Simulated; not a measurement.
# Ni12Ce, a composed functional: a self-consistent calculation at fixed positions

Program: an electronic-structure code (development build), plane waves with its own PAW datasets. The cell is a known structure type with other elements put in, then strained and with its atoms displaced. It was generated, and needn't be a real material.

## Input

Lengths are in Å, energies in eV and positions fractional. Keys for the starting density, mixing and convergence are left out.

```yaml
crystal:
  lattice:
    - [-0.06001, 0.032145, 4.802159]
    - [4.153173, -4.172853, 2.322205]
    - [4.218099, 4.177769, -2.424929]
  atoms:
    - { symbol: Ni, position: [0.972963, 0.356984, 0.35548] }
    - { symbol: Ni, position: [0.37251, 0.643215, 0.366792] }
    - { symbol: Ni, position: [0.000137, 0.646079, 0.626624] }
    - { symbol: Ni, position: [0.627046, 0.362501, 0.648001] }
    - { symbol: Ni, position: [0.48269, 0.77596, 0.79022] }
    - { symbol: Ni, position: [0.298693, 0.183932, 0.775351] }
    - { symbol: Ni, position: [0.504087, 0.219128, 0.2166] }
    - { symbol: Ni, position: [0.676297, 0.7901, 0.186796] }
    - { symbol: Ni, position: [0.494191, 0.997672, 0.503883] }
    - { symbol: Ni, position: [0.489808, 0.517455, 0.002022] }
    - { symbol: Ni, position: [0.007517, 0.01306, 0.512028] }
    - { symbol: Ni, position: [0.997697, 0.505008, 0.994066] }
    - { symbol: Ce, position: [0.007868, 0.022932, 0.996382] }
kpoints:
  mp_grid: { grid: [4, 3, 3], shift: [0.0, 0.0, 0.5] }
magnetization:
  spin_polarized: false
scf:
  occupations: { method: fermi_dirac }
  lower_state_search: "off"
hamiltonian:
  pseudopotentials: { kind: paw }
  xc: { exchange: b88, correlation: none }
basis:
  ecutwfc: 420
```

## Result

- Free energy: -76252.4769 eV per cell, -5865.5751 eV per atom (its zero depends on the PAW datasets)
- Energy extrapolated to zero smearing: -76252.0512 eV per cell
- Valence electrons: 228
- k-points at the start of the run: 19
- Spin: not polarised

Electrons near each atom are the smooth valence density's integral over a sphere (radii in Å: Ni 1.38, Ce 1.40). The spheres may overlap, only waves up to 11 Å⁻¹ are summed, and the values aren't ionic charges.

| Atom | Electrons |
|---|---|
| Ni 1 | 17.64 |
| Ni 2 | 17.60 |
| Ni 3 | 17.55 |
| Ni 4 | 17.65 |
| Ni 5 | 17.97 |
| Ni 6 | 17.92 |
| Ni 7 | 17.80 |
| Ni 8 | 17.86 |
| Ni 9 | 17.93 |
| Ni 10 | 18.07 |
| Ni 11 | 18.01 |
| Ni 12 | 17.85 |
| Ce 13 | 9.42 |

Long-wave Fourier components of the smooth valence density, as its integral over the cell times exp(-iG·r), in electrons:

| h k l | d, Å | Re | Im |
|---|---|---|---|
| 0 0 1 | 5.927 | -17.1 | 2.94 |
| 0 1 0 | 5.918 | -15.7 | 1.46 |
| 1 0 -1 | 4.210 | -24.2 | -0.06 |
| 0 1 -1 | 4.191 | -24.3 | 0.74 |
| 1 0 0 | 4.190 | -26.1 | -2.04 |
| 0 1 1 | 4.185 | -27.5 | 7.57 |
| 1 1 -1 | 4.142 | -17.6 | -1.85 |
| 1 1 0 | 4.120 | -13.1 | -11.4 |
| 1 -1 -1 | 2.992 | -4.88 | 3.06 |
| 1 -1 0 | 2.986 | -3.35 | 0.29 |
| 1 0 -2 | 2.977 | 6.53 | -0.92 |
| 0 0 2 | 2.963 | 2.95 | -6.14 |
| 0 2 0 | 2.959 | -0.31 | -10.8 |
| 1 0 1 | 2.956 | 2.06 | 3.71 |

This state isn't known to be the ground state.
